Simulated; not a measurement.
# Co2S6P2, a composed functional: a self-consistent calculation at fixed positions

Program: an electronic-structure code (development build), plane waves with its own PAW datasets. The cell is a known structure type with other elements put in, at an estimated volume. It was generated, and needn't be a real material.

## Input

Lengths are in Å, energies in eV and positions fractional. Keys for the starting density, mixing and convergence are left out.

```yaml
crystal:
  lattice:
    - [6.096087, 0.0, 0.0]
    - [-3.048043, 5.279369, 0.0]
    - [0.0, -3.519576, 6.407678]
  atoms:
    - { symbol: Co, position: [0.16788, 0.33576, 0.50364] }
    - { symbol: Co, position: [0.83212, 0.66424, 0.49636] }
    - { symbol: S, position: [0.41104, 0.15724, 0.24522] }
    - { symbol: S, position: [0.08798, 0.49902, 0.24522] }
    - { symbol: S, position: [0.7462, 0.83418, 0.24522] }
    - { symbol: S, position: [0.58896, 0.84276, 0.75478] }
    - { symbol: S, position: [0.91202, 0.50098, 0.75478] }
    - { symbol: S, position: [0.2538, 0.16582, 0.75478] }
    - { symbol: P, position: [0.44516, 0.89032, 0.33548] }
    - { symbol: P, position: [0.55484, 0.10968, 0.66452] }
kpoints:
  mp_grid: { grid: [4, 4, 3], shift: [0.0, 0.0, 0.0] }
magnetization:
  spin_polarized: false
scf:
  occupations: { method: tetrahedron }
  lower_state_search: "off"
hamiltonian:
  pseudopotentials: { kind: paw }
  xc: { exchange: { rpbe: 0.42, pbe: 0.58 }, correlation: pbe }
basis:
  ecutwfc: 420
```

## Result

- Free energy: -17191.6249 eV per cell, -1719.1625 eV per atom (its zero depends on the PAW datasets)
- Valence electrons: 80
- k-points at the start of the run: 26
- Spin: not polarised

Electrons near each atom are the smooth valence density's integral over a sphere (radii in Å: Co 1.39, S 1.32, P 1.39). The spheres may overlap, only waves up to 11 Å⁻¹ are summed, and the values aren't ionic charges.

| Atom | Electrons |
|---|---|
| Co 1 | 16.12 |
| Co 2 | 16.12 |
| S 3 | 5.31 |
| S 4 | 5.31 |
| S 5 | 5.31 |
| S 6 | 5.31 |
| S 7 | 5.31 |
| S 8 | 5.31 |
| P 9 | 5.41 |
| P 10 | 5.41 |

Long-wave Fourier components of the smooth valence density, as its integral over the cell times exp(-iG·r), in electrons:

| h k l | d, Å | Re | Im |
|---|---|---|---|
| 0 0 1 | 6.408 | -34.5 | 0.00 |
| 0 1 -1 | 5.091 | 8.39 | 0.00 |
| 1 0 0 | 5.091 | 8.39 | 0.00 |
| 1 -1 0 | 5.091 | 8.39 | 0.00 |
| 0 1 0 | 4.627 | -9.87 | 0.00 |
| 1 -1 1 | 4.627 | -9.87 | 0.00 |
| 1 0 -1 | 4.627 | -9.87 | 0.00 |
| 1 0 1 | 3.554 | -12.3 | 0.00 |
| 0 1 -2 | 3.554 | -12.3 | 0.00 |
| 1 -1 -1 | 3.554 | -12.3 | 0.00 |
| 0 0 2 | 3.204 | 7.19 | 0.00 |
| 0 1 1 | 3.108 | 14.2 | 0.00 |
| 1 0 -2 | 3.108 | 14.2 | 0.00 |
| 1 -1 2 | 3.108 | 14.2 | 0.00 |

This state isn't known to be the ground state.
